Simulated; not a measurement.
# O8Ca2Ge2Li4, PBEsol: a self-consistent calculation at fixed positions

Program: an electronic-structure code (development build), plane waves with its own PAW datasets. The cell is a slab in vacuum. It was generated, and needn't be a real material.

## Input

Lengths are in Å, energies in eV and positions fractional. Keys for the starting density, mixing and convergence are left out.

```yaml
crystal:
  lattice:
    - [4.669451, 0.0, 0.0]
    - [-2.050383, -4.434858, 0.0]
    - [0.0, 0.0, 24.50776981]
  atoms:
    - { symbol: O, position: [0.97422, 0.374876, 0.49262318] }
    - { symbol: O, position: [0.522984, 0.660006, 0.65317122] }
    - { symbol: O, position: [0.373363, 0.148022, 0.43980094] }
    - { symbol: O, position: [0.002704, 0.506137, 0.60491931] }
    - { symbol: O, position: [0.722559, 0.822616, 0.41912837] }
    - { symbol: O, position: [0.30508, 0.174854, 0.58310395] }
    - { symbol: O, position: [0.912327, 0.439566, 0.37006348] }
    - { symbol: O, position: [0.513912, 0.753308, 0.53567218] }
    - { symbol: Ca, position: [0.462726, 0.513456, 0.34682878] }
    - { symbol: Ca, position: [0.042903, 0.839533, 0.50581523] }
    - { symbol: Ge, position: [0.782273, 0.211669, 0.43067777] }
    - { symbol: Ge, position: [0.361783, 0.498918, 0.59413282] }
    - { symbol: Li, position: [0.39326, 0.518837, 0.46885604] }
    - { symbol: Li, position: [0.004097, 0.865185, 0.63619957] }
    - { symbol: Li, position: [0.129123, 0.868224, 0.3882399] }
    - { symbol: Li, position: [0.696163, 0.200492, 0.55368171] }
kpoints:
  mp_grid: { grid: [4, 4, 1], shift: [0.5, 0.0, 0.0] }
magnetization:
  spin_polarized: false
scf:
  occupations: { method: fermi_dirac }
  lower_state_search: "off"
hamiltonian:
  pseudopotentials: { kind: paw }
  xc: pbesol
efield:
  axis: 3
  dipole_correction: true
basis:
  ecutwfc: 420
```

## Result

- Free energy: -17401.0145 eV per cell, -1087.5634 eV per atom (its zero depends on the PAW datasets)
- Energy extrapolated to zero smearing: -17400.9025 eV per cell
- Valence electrons: 108
- k-points at the start of the run: 8
- Spin: not polarised

Electrons near each atom are the smooth valence density's integral over a sphere (radii in Å: O 0.95, Ca 1.40, Ge 1.40, Li 1.40). The spheres may overlap, only waves up to 11 Å⁻¹ are summed, and the values aren't ionic charges.

| Atom | Electrons |
|---|---|
| O 1 | 5.74 |
| O 2 | 5.63 |
| O 3 | 5.73 |
| O 4 | 5.71 |
| O 5 | 5.70 |
| O 6 | 5.98 |
| O 7 | 5.68 |
| O 8 | 5.71 |
| Ca 9 | 8.45 |
| Ca 10 | 8.66 |
| Ge 11 | 14.60 |
| Ge 12 | 16.36 |
| Li 13 | 4.00 |
| Li 14 | 3.09 |
| Li 15 | 3.65 |
| Li 16 | 3.68 |

Long-wave Fourier components of the smooth valence density, as its integral over the cell times exp(-iG·r), in electrons:

| h k l | d, Å | Re | Im |
|---|---|---|---|
| 0 0 1 | 24.508 | -89.5 | -1.89 |
| 0 0 2 | 12.254 | 45.7 | 1.78 |
| 0 0 3 | 8.169 | -1.81 | -0.46 |
| 0 0 4 | 6.127 | -22.2 | 0.42 |
| 0 0 5 | 4.902 | 23.5 | -2.96 |
| 0 1 0 | 4.435 | -19.3 | -2.76 |
| 0 1 1 | 4.364 | 5.10 | 0.30 |
| 0 1 -1 | 4.364 | 19.5 | 7.61 |
| 1 0 0 | 4.238 | -5.66 | -0.78 |
| 1 0 1 | 4.176 | 13.4 | -2.99 |
| 1 0 -1 | 4.176 | -8.77 | 3.65 |
| 0 1 2 | 4.170 | 13.7 | 3.08 |
| 0 1 -2 | 4.170 | -7.04 | -14.5 |
| 0 0 6 | 4.085 | -12.7 | 6.88 |

This state isn't known to be the ground state.
